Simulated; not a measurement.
# Bi4Cm4, r2SCAN: a self-consistent calculation at fixed positions

Program: an electronic-structure code (development build), plane waves with its own PAW datasets. The cell is strained, with displaced atoms. It was generated, and needn't be a real material.

## Input

Lengths are in Å, energies in eV and positions fractional. Keys for the starting density, mixing and convergence are left out.

```yaml
crystal:
  lattice:
    - [-3.166488, 3.123252, 6.301444]
    - [3.13899, -3.155365, 6.303751]
    - [3.158954, 3.145524, -0.014903]
  atoms:
    - { symbol: Bi, position: [0.005499, 0.978075, 0.985215] }
    - { symbol: Bi, position: [0.994777, 0.502431, 0.505948] }
    - { symbol: Bi, position: [0.516675, 0.981251, 0.484922] }
    - { symbol: Bi, position: [0.497666, 0.50276, 0.005082] }
    - { symbol: Cm, position: [0.256425, 0.227591, 0.978145], spin: 7.0 }
    - { symbol: Cm, position: [0.254586, 0.744631, 0.500734], spin: 7.0 }
    - { symbol: Cm, position: [0.750172, 0.258638, 0.483839], spin: 7.0 }
    - { symbol: Cm, position: [0.750958, 0.747745, 0.02478], spin: 7.0 }
kpoints:
  mp_grid: { grid: [3, 3, 4], shift: [0.5, 0.0, 0.5] }
magnetization:
  spin_polarized: true
scf:
  occupations: { method: methfessel_paxton, width: 0.0903 }
hamiltonian:
  pseudopotentials: { kind: paw }
  xc: r2scan
basis:
  ecutwfc: 500
```

## Result

- Free energy: -114449.0087 eV per cell, -14306.1261 eV per atom (its zero depends on the PAW datasets)
- Energy extrapolated to zero smearing: -114449.0083 eV per cell
- Valence electrons: 132
- k-points at the start of the run: 18
- Spin: collinear
- Total spin moment of the cell: about 28.0 μB

Electrons near each atom are the smooth valence density's integral over a sphere (radii in Å: Bi 1.40, Cm 1.40). The spheres may overlap, only waves up to 11 Å⁻¹ are summed, and the values aren't ionic charges. The spin moments are the program's own, from other spheres that don't overlap.

| Atom | Electrons | Spin moment, μB |
|---|---|---|
| Bi 1 | 13.16 | -0.10 |
| Bi 2 | 13.16 | -0.10 |
| Bi 3 | 13.19 | -0.09 |
| Bi 4 | 13.17 | -0.10 |
| Cm 5 | 15.27 | 6.91 |
| Cm 6 | 15.34 | 6.84 |
| Cm 7 | 15.29 | 6.87 |
| Cm 8 | 15.38 | 6.77 |

Long-wave Fourier components of the smooth valence density, as its integral over the cell times exp(-iG·r), in electrons:

| h k l | d, Å | Re | Im |
|---|---|---|---|
| 0 1 0 | 7.271 | 0.38 | 4.03 |
| 1 0 0 | 7.268 | -0.91 | 1.21 |
| 1 1 0 | 6.303 | -0.01 | -1.51 |
| 0 0 1 | 4.458 | -0.20 | -1.46 |
| 1 -1 0 | 4.449 | -0.06 | -2.11 |
| 1 0 -1 | 3.812 | -5.00 | -4.26 |
| 0 1 -1 | 3.801 | 0.31 | 0.01 |
| 1 2 0 | 3.800 | -4.48 | 1.01 |
| 0 1 1 | 3.800 | 4.63 | 0.49 |
| 2 1 0 | 3.799 | -0.34 | -0.94 |
| 1 0 1 | 3.788 | 4.58 | 0.70 |
| 1 1 -1 | 3.651 | -6.60 | 0.35 |
| 0 2 0 | 3.636 | -6.93 | 1.23 |
| 2 0 0 | 3.634 | -7.03 | -0.03 |

This state isn't known to be the ground state. An open f shell has many self-consistent states, and a run often ends in a higher one.
